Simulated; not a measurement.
# CuB6, a composed functional: a self-consistent calculation at fixed positions

Program: an electronic-structure code (development build), plane waves with its own PAW datasets. The cell is a known structure type with other elements put in, at an estimated volume. It was generated, and needn't be a real material.

## Input

Lengths are in Å, energies in eV and positions fractional. Keys for the starting density, mixing and convergence are left out.

```yaml
crystal:
  lattice:
    - [3.770812, 0.0, 0.0]
    - [0.0, 3.770812, 0.0]
    - [0.0, 0.0, 3.770812]
  atoms:
    - { symbol: Cu, position: [0.0, 0.0, 0.0] }
    - { symbol: B, position: [0.5, 0.5, 0.207] }
    - { symbol: B, position: [0.5, 0.5, 0.793] }
    - { symbol: B, position: [0.207, 0.5, 0.5] }
    - { symbol: B, position: [0.793, 0.5, 0.5] }
    - { symbol: B, position: [0.5, 0.207, 0.5] }
    - { symbol: B, position: [0.5, 0.793, 0.5] }
kpoints:
  mp_grid: { grid: [5, 5, 5], shift: [0.5, 0.5, 0.5] }
magnetization:
  spin_polarized: false
scf:
  occupations: { method: fermi_dirac }
  lower_state_search: "off"
hamiltonian:
  pseudopotentials: { kind: paw }
  xc:
    exchange: { pbe: { weight: 1.0, kappa: 0.747, mu: 0.2394 } }
    correlation: lyp
basis:
  ecutwfc: 420
```

## Result

- Free energy: -7564.4155 eV per cell, -1080.6308 eV per atom (its zero depends on the PAW datasets)
- Energy extrapolated to zero smearing: -7564.3921 eV per cell
- Valence electrons: 37
- k-points at the start of the run: 10
- Spin: not polarised

Electrons near each atom are the smooth valence density's integral over a sphere (radii in Å: Cu 1.40, B 1.15). The spheres may overlap, only waves up to 11 Å⁻¹ are summed, and the values aren't ionic charges.

| Atom | Electrons |
|---|---|
| Cu 1 | 18.05 |
| B 2 | 4.43 |
| B 3 | 4.43 |
| B 4 | 4.43 |
| B 5 | 4.43 |
| B 6 | 4.43 |
| B 7 | 4.43 |

Long-wave Fourier components of the smooth valence density, as its integral over the cell times exp(-iG·r), in electrons:

| h k l | d, Å | Re | Im |
|---|---|---|---|
| 0 0 1 | 3.771 | 9.08 | 0.00 |
| 0 1 0 | 3.771 | 9.08 | 0.00 |
| 1 0 0 | 3.771 | 9.08 | 0.00 |
| 0 1 1 | 2.666 | 14.9 | 0.00 |
| 0 1 -1 | 2.666 | 14.9 | 0.00 |
| 1 0 1 | 2.666 | 14.9 | 0.00 |
| 1 0 -1 | 2.666 | 14.9 | 0.00 |
| 1 1 0 | 2.666 | 14.9 | 0.00 |
| 1 -1 0 | 2.666 | 14.9 | 0.00 |
| 1 1 1 | 2.177 | 13.6 | 0.00 |
| 1 1 -1 | 2.177 | 13.6 | 0.00 |
| 1 -1 1 | 2.177 | 13.6 | 0.00 |
| 1 -1 -1 | 2.177 | 13.6 | 0.00 |
| 0 0 2 | 1.885 | 12.3 | 0.00 |

This state isn't known to be the ground state.
